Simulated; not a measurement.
# Rh3Pb3, PBE: a self-consistent calculation at fixed positions

Program: an electronic-structure code (development build), plane waves with its own PAW datasets. The cell is a slab in vacuum. It was generated, and needn't be a real material.

## Input

Lengths are in Å, energies in eV and positions fractional. Keys for the starting density, mixing and convergence are left out.

```yaml
crystal:
  lattice:
    - [4.242313, 0.0, 0.0]
    - [-0.003691, -5.514512, 0.0]
    - [0.0, 0.0, 13.069132]
  atoms:
    - { symbol: Rh, position: [0.973155, 0.532559, 0.031422] }
    - { symbol: Rh, position: [0.015221, 0.028696, 0.023828] }
    - { symbol: Rh, position: [0.997997, 0.807874, 0.214882] }
    - { symbol: Pb, position: [0.463349, 0.814121, 0.349558] }
    - { symbol: Pb, position: [0.521107, 0.792064, 0.082948] }
    - { symbol: Pb, position: [0.988403, 0.295808, 0.22336] }
kpoints:
  mp_grid: { grid: [4, 3, 1], shift: [0.5, 0.0, 0.0] }
magnetization:
  spin_polarized: false
scf:
  occupations: { method: fermi_dirac }
  lower_state_search: "off"
hamiltonian:
  pseudopotentials: { kind: paw }
  xc: pbe
basis:
  ecutwfc: 420
```

## Result

- Free energy: -54923.8754 eV per cell, -9153.9792 eV per atom (its zero depends on the PAW datasets)
- Energy extrapolated to zero smearing: -54923.7572 eV per cell
- Valence electrons: 93
- k-points at the start of the run: 6
- Spin: not polarised

Electrons near each atom are the smooth valence density's integral over a sphere (radii in Å: Rh 1.40, Pb 1.40). The spheres may overlap, only waves up to 11 Å⁻¹ are summed, and the values aren't ionic charges.

| Atom | Electrons |
|---|---|
| Rh 1 | 16.19 |
| Rh 2 | 16.18 |
| Rh 3 | 16.35 |
| Pb 4 | 11.97 |
| Pb 5 | 12.32 |
| Pb 6 | 12.00 |

Long-wave Fourier components of the smooth valence density, as its integral over the cell times exp(-iG·r), in electrons:

| h k l | d, Å | Re | Im |
|---|---|---|---|
| 0 0 1 | 13.069 | 42.3 | -52.7 |
| 0 0 2 | 6.535 | 5.84 | -19.9 |
| 0 1 0 | 5.514 | 9.48 | 24.6 |
| 0 1 1 | 5.081 | 17.1 | -1.41 |
| 0 1 -1 | 5.081 | -15.6 | 11.0 |
| 0 0 3 | 4.356 | 19.9 | -7.19 |
| 1 0 0 | 4.242 | 30.3 | 0.96 |
| 0 1 2 | 4.214 | 1.03 | 1.31 |
| 0 1 -2 | 4.214 | -3.20 | -1.68 |
| 1 0 1 | 4.035 | 27.0 | -11.0 |
| 1 0 -1 | 4.035 | 27.0 | 17.9 |
| 1 0 2 | 3.558 | 5.18 | -15.6 |
| 1 0 -2 | 3.558 | -1.99 | 18.2 |
| 0 1 3 | 3.418 | 11.9 | 4.12 |

This state isn't known to be the ground state.
